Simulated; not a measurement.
# S2Tl3, r2SCAN: a self-consistent calculation at fixed positions

Program: an electronic-structure code (development build), plane waves with its own PAW datasets. The cell is a crystal's, with a point defect. It was generated, and needn't be a real material.

## Input

Lengths are in Å, energies in eV and positions fractional. Keys for the starting density, mixing and convergence are left out.

```yaml
crystal:
  lattice:
    - [6.167146, -0.069302, -0.002621]
    - [-3.143591, 5.385692, 0.0354]
    - [-0.003424, 0.051422, 8.061048]
  atoms:
    - { symbol: S, position: [0.322527, 0.679782, 0.252691] }
    - { symbol: S, position: [0.656398, 0.333321, 0.745138] }
    - { symbol: Tl, position: [0.992123, 0.009509, 0.994372] }
    - { symbol: Tl, position: [0.702322, 0.372418, 0.247604] }
    - { symbol: Tl, position: [0.310629, 0.665747, 0.73168] }
kpoints:
  mp_grid: { grid: [4, 4, 3], shift: [0.0, 0.0, 0.5] }
magnetization:
  spin_polarized: false
scf:
  occupations: { method: gaussian, width: 0.0103 }
  lower_state_search: "off"
hamiltonian:
  pseudopotentials: { kind: paw }
  xc: r2scan
basis:
  ecutwfc: 500
```

## Result

- Free energy: -36185.3040 eV per cell, -7237.0608 eV per atom (its zero depends on the PAW datasets)
- Energy extrapolated to zero smearing: -36185.3037 eV per cell
- Valence electrons: 51
- k-points at the start of the run: 26
- Spin: not polarised

Electrons near each atom are the smooth valence density's integral over a sphere (radii in Å: S 1.32, Tl 1.40). The spheres may overlap, only waves up to 11 Å⁻¹ are summed, and the values aren't ionic charges.

| Atom | Electrons |
|---|---|
| S 1 | 4.96 |
| S 2 | 4.95 |
| Tl 3 | 11.06 |
| Tl 4 | 11.06 |
| Tl 5 | 11.06 |

Long-wave Fourier components of the smooth valence density, as its integral over the cell times exp(-iG·r), in electrons:

| h k l | d, Å | Re | Im |
|---|---|---|---|
| 0 0 1 | 8.061 | 10.1 | 0.33 |
| 1 -1 0 | 5.395 | -6.32 | -0.35 |
| 0 1 0 | 5.350 | -6.65 | 1.04 |
| 1 0 0 | 5.291 | -1.54 | 0.44 |
| 1 -1 -1 | 4.498 | 18.4 | 0.20 |
| 0 1 1 | 4.484 | 2.68 | 0.30 |
| 1 -1 1 | 4.469 | 1.51 | 0.00 |
| 1 0 1 | 4.435 | 19.8 | 0.70 |
| 0 1 -1 | 4.431 | 16.9 | -3.35 |
| 1 0 -1 | 4.412 | -0.39 | 2.40 |
| 0 0 2 | 4.030 | -16.3 | -1.75 |
| 1 -1 -2 | 3.240 | 17.7 | 0.25 |
| 0 1 2 | 3.239 | 20.1 | 0.12 |
| 1 -1 2 | 3.218 | 19.3 | 3.62 |

This state isn't known to be the ground state.
